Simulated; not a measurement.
# Mn2W2O8, PBE +U: a self-consistent calculation at fixed positions

Program: an electronic-structure code (development build), plane waves with its own PAW datasets. The cell matches entry 9013907 of the Crystallography Open Database, at 1.020 times its volume per atom.

## Input

Lengths are in Å, energies in eV and positions fractional. Keys for the starting density, mixing and convergence are left out.

```yaml
crystal:
  lattice:
    - [4.86223424, 0.0, 0.0]
    - [0.0, 5.79874283, 0.0]
    - [-0.1000231, 0.0, 5.02633213]
  atoms:
    - { symbol: Mn, position: [0.5, 0.6856, 0.25], spin: 4.5 }
    - { symbol: Mn, position: [0.5, 0.3144, 0.75], spin: -4.5 }
    - { symbol: W, position: [0.0, 0.18, 0.25], spin: 1.0 }
    - { symbol: W, position: [0.0, 0.82, 0.75], spin: -1.0 }
    - { symbol: O, position: [0.211, 0.102, 0.943] }
    - { symbol: O, position: [0.789, 0.102, 0.557] }
    - { symbol: O, position: [0.789, 0.898, 0.057] }
    - { symbol: O, position: [0.211, 0.898, 0.443] }
    - { symbol: O, position: [0.25, 0.374, 0.393] }
    - { symbol: O, position: [0.75, 0.374, 0.107] }
    - { symbol: O, position: [0.75, 0.626, 0.607] }
    - { symbol: O, position: [0.25, 0.626, 0.893] }
kpoints:
  mp_grid: { grid: [4, 3, 4], shift: [0.5, 0.5, 0.5] }
magnetization:
  spin_polarized: true
scf:
  occupations: { method: methfessel_paxton, width: 0.235 }
hamiltonian:
  pseudopotentials: { kind: paw }
  xc: pbe
  hubbard:
    projectors: all-electron-ortho-atomic
    sites: [{ species: Mn, l: d, u_eff: 2.98 }]
basis:
  ecutwfc: 420
```

## Result

- Free energy: -33109.5474 eV per cell, -2759.1289 eV per atom (its zero depends on the PAW datasets)
- Energy extrapolated to zero smearing: -33109.5474 eV per cell
- Valence electrons: 106
- k-points at the start of the run: 16
- Spin: collinear
- Total spin moment of the cell: about 0.0 μB

Electrons near each atom are the smooth valence density's integral over a sphere (radii in Å: Mn 1.40, W 1.40, O 0.95). The spheres may overlap, only waves up to 11 Å⁻¹ are summed, and the values aren't ionic charges. The spin moments are the program's own, from other spheres that don't overlap.

| Atom | Electrons | Spin moment, μB |
|---|---|---|
| Mn 1 | 14.03 | 4.15 |
| Mn 2 | 14.03 | -4.15 |
| W 3 | 13.54 | -0.02 |
| W 4 | 13.54 | 0.02 |
| O 5 | 5.78 | -0.01 |
| O 6 | 5.78 | -0.01 |
| O 7 | 5.78 | 0.01 |
| O 8 | 5.78 | 0.01 |
| O 9 | 5.78 | 0.00 |
| O 10 | 5.78 | 0.00 |
| O 11 | 5.78 | 0.00 |
| O 12 | 5.78 | 0.00 |

Long-wave Fourier components of the smooth valence density, as its integral over the cell times exp(-iG·r), in electrons:

| h k l | d, Å | Re | Im |
|---|---|---|---|
| 0 1 0 | 5.799 | 1.43 | 0.00 |
| 1 0 0 | 4.861 | 0.79 | 0.00 |
| 0 1 1 | 3.798 | 0.53 | 0.00 |
| 0 1 -1 | 3.798 | -0.53 | 0.00 |
| 1 1 0 | 3.725 | 20.2 | 0.00 |
| 1 -1 0 | 3.725 | 20.2 | 0.00 |
| 1 1 -1 | 3.015 | 31.2 | 0.00 |
| 1 -1 -1 | 3.015 | -31.2 | 0.00 |
| 1 1 1 | 2.971 | -30.4 | 0.00 |
| 1 -1 1 | 2.971 | 30.4 | 0.00 |
| 0 2 0 | 2.899 | -18.0 | 0.00 |
| 0 0 2 | 2.513 | -14.5 | 0.00 |
| 0 2 1 | 2.511 | -7.14 | 0.00 |
| 0 2 -1 | 2.511 | 7.14 | 0.00 |

This state isn't known to be the ground state.
